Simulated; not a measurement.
# Ga12Y2, r2SCAN: a self-consistent calculation at fixed positions

Program: an electronic-structure code (development build), plane waves with its own PAW datasets. The cell is strained, with displaced atoms. It was generated, and needn't be a real material.

## Input

Lengths are in Å, energies in eV and positions fractional. Keys for the starting density, mixing and convergence are left out.

```yaml
crystal:
  lattice:
    - [6.058, 0.09986, 0.020491]
    - [0.09986, 6.164001, 0.122391]
    - [0.026011, 0.15536, 7.544872]
  atoms:
    - { symbol: Ga, position: [0.968444, 0.990396, 0.151712] }
    - { symbol: Ga, position: [0.983673, 0.008153, 0.836481] }
    - { symbol: Ga, position: [0.497849, 0.49747, 0.844992] }
    - { symbol: Ga, position: [0.498642, 0.486588, 0.158017] }
    - { symbol: Ga, position: [0.685294, 0.185963, 0.348885] }
    - { symbol: Ga, position: [0.824859, 0.726047, 0.331859] }
    - { symbol: Ga, position: [0.303287, 0.806744, 0.357256] }
    - { symbol: Ga, position: [0.193248, 0.307077, 0.364336] }
    - { symbol: Ga, position: [0.684588, 0.807596, 0.653791] }
    - { symbol: Ga, position: [0.808845, 0.32161, 0.659373] }
    - { symbol: Ga, position: [0.314835, 0.166596, 0.645571] }
    - { symbol: Ga, position: [0.191842, 0.695091, 0.626959] }
    - { symbol: "Y", position: [0.998023, 0.487888, 0.006648] }
    - { symbol: "Y", position: [0.505389, 0.02177, 0.001856] }
kpoints:
  mp_grid: { grid: [3, 3, 3], shift: [0.0, 0.5, 0.5] }
magnetization:
  spin_polarized: false
scf:
  occupations: { method: fermi_dirac }
  lower_state_search: "off"
hamiltonian:
  pseudopotentials: { kind: paw }
  xc: r2scan
basis:
  ecutwfc: 500
```

## Result

- Free energy: -53206.0615 eV per cell, -3800.4330 eV per atom (its zero depends on the PAW datasets)
- Energy extrapolated to zero smearing: -53206.0121 eV per cell
- Valence electrons: 178
- k-points at the start of the run: 14
- Spin: not polarised

Electrons near each atom are the smooth valence density's integral over a sphere (radii in Å: Ga 1.40, Y 1.40). The spheres may overlap, only waves up to 11 Å⁻¹ are summed, and the values aren't ionic charges.

| Atom | Electrons |
|---|---|
| Ga 1 | 12.35 |
| Ga 2 | 12.23 |
| Ga 3 | 12.22 |
| Ga 4 | 12.19 |
| Ga 5 | 12.05 |
| Ga 6 | 12.06 |
| Ga 7 | 12.10 |
| Ga 8 | 12.00 |
| Ga 9 | 11.99 |
| Ga 10 | 12.01 |
| Ga 11 | 12.03 |
| Ga 12 | 12.07 |
| Y 13 | 8.78 |
| Y 14 | 8.79 |

Long-wave Fourier components of the smooth valence density, as its integral over the cell times exp(-iG·r), in electrons:

| h k l | d, Å | Re | Im |
|---|---|---|---|
| 0 0 1 | 7.540 | -12.2 | -0.69 |
| 0 1 0 | 6.158 | 3.71 | -0.88 |
| 1 0 0 | 6.056 | -0.28 | 2.81 |
| 0 1 1 | 4.866 | -0.19 | -3.75 |
| 1 0 1 | 4.735 | -0.06 | 5.36 |
| 1 0 -1 | 4.708 | -0.39 | 8.02 |
| 0 1 -1 | 4.678 | -4.02 | -2.70 |
| 1 1 0 | 4.389 | 16.9 | 6.93 |
| 1 -1 0 | 4.249 | 16.2 | 0.32 |
| 1 1 1 | 3.849 | 23.4 | 1.82 |
| 0 0 2 | 3.770 | -25.8 | -1.55 |
| 1 1 -1 | 3.740 | 5.86 | 1.39 |
| 1 -1 -1 | 3.740 | 16.9 | 2.26 |
| 1 -1 1 | 3.665 | 17.4 | 0.02 |

This state isn't known to be the ground state.
